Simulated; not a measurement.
# Ga2Y, PBE: a self-consistent calculation at fixed positions

Program: an electronic-structure code (development build), plane waves with its own PAW datasets. The cell is a known structure type with other elements put in, then strained and with its atoms displaced. It was generated, and needn't be a real material.

## Input

Lengths are in Å, energies in eV and positions fractional. Keys for the starting density, mixing and convergence are left out.

```yaml
crystal:
  lattice:
    - [3.962575, 0.00424, 0.017283]
    - [-1.977616, 3.491078, 0.026651]
    - [0.018585, 0.043822, 4.212787]
  atoms:
    - { symbol: Ga, position: [0.308733, 0.674394, 0.500245] }
    - { symbol: Ga, position: [0.731876, 0.361371, 0.545373] }
    - { symbol: "Y", position: [0.028186, 0.032853, 0.027813] }
kpoints:
  mp_grid: { grid: [5, 5, 4], shift: [0.0, 0.0, 0.5] }
magnetization:
  spin_polarized: false
scf:
  occupations: { method: fermi_dirac }
  lower_state_search: "off"
hamiltonian:
  pseudopotentials: { kind: paw }
  xc: pbe
basis:
  ecutwfc: 420
```

## Result

- Free energy: -11415.5190 eV per cell, -3805.1730 eV per atom (its zero depends on the PAW datasets)
- Energy extrapolated to zero smearing: -11415.5029 eV per cell
- Valence electrons: 37
- k-points at the start of the run: 50
- Spin: not polarised

Electrons near each atom are the smooth valence density's integral over a sphere (radii in Å: Ga 1.40, Y 1.40). The spheres may overlap, only waves up to 11 Å⁻¹ are summed, and the values aren't ionic charges.

| Atom | Electrons |
|---|---|
| Ga 1 | 12.66 |
| Ga 2 | 12.66 |
| Y 3 | 8.90 |

Long-wave Fourier components of the smooth valence density, as its integral over the cell times exp(-iG·r), in electrons:

| h k l | d, Å | Re | Im |
|---|---|---|---|
| 0 0 1 | 4.212 | -13.7 | 1.74 |
| 0 1 0 | 3.493 | -4.88 | -0.03 |
| 1 0 0 | 3.450 | 1.33 | -0.47 |
| 1 -1 0 | 3.444 | -7.22 | 0.38 |
| 0 1 1 | 2.716 | 15.4 | -4.61 |
| 1 0 1 | 2.692 | 5.89 | -2.02 |
| 1 -1 -1 | 2.669 | 13.9 | 2.14 |
| 1 -1 1 | 2.663 | 17.4 | -2.72 |
| 0 1 -1 | 2.662 | 11.8 | 0.09 |
| 1 0 -1 | 2.646 | 10.7 | 0.09 |
| 0 0 2 | 2.106 | 16.1 | -4.96 |
| 1 1 0 | 2.009 | 15.2 | -4.15 |
| 1 -2 0 | 2.006 | 16.3 | 1.99 |
| 2 -1 0 | 1.981 | 14.5 | -2.10 |

This state isn't known to be the ground state.
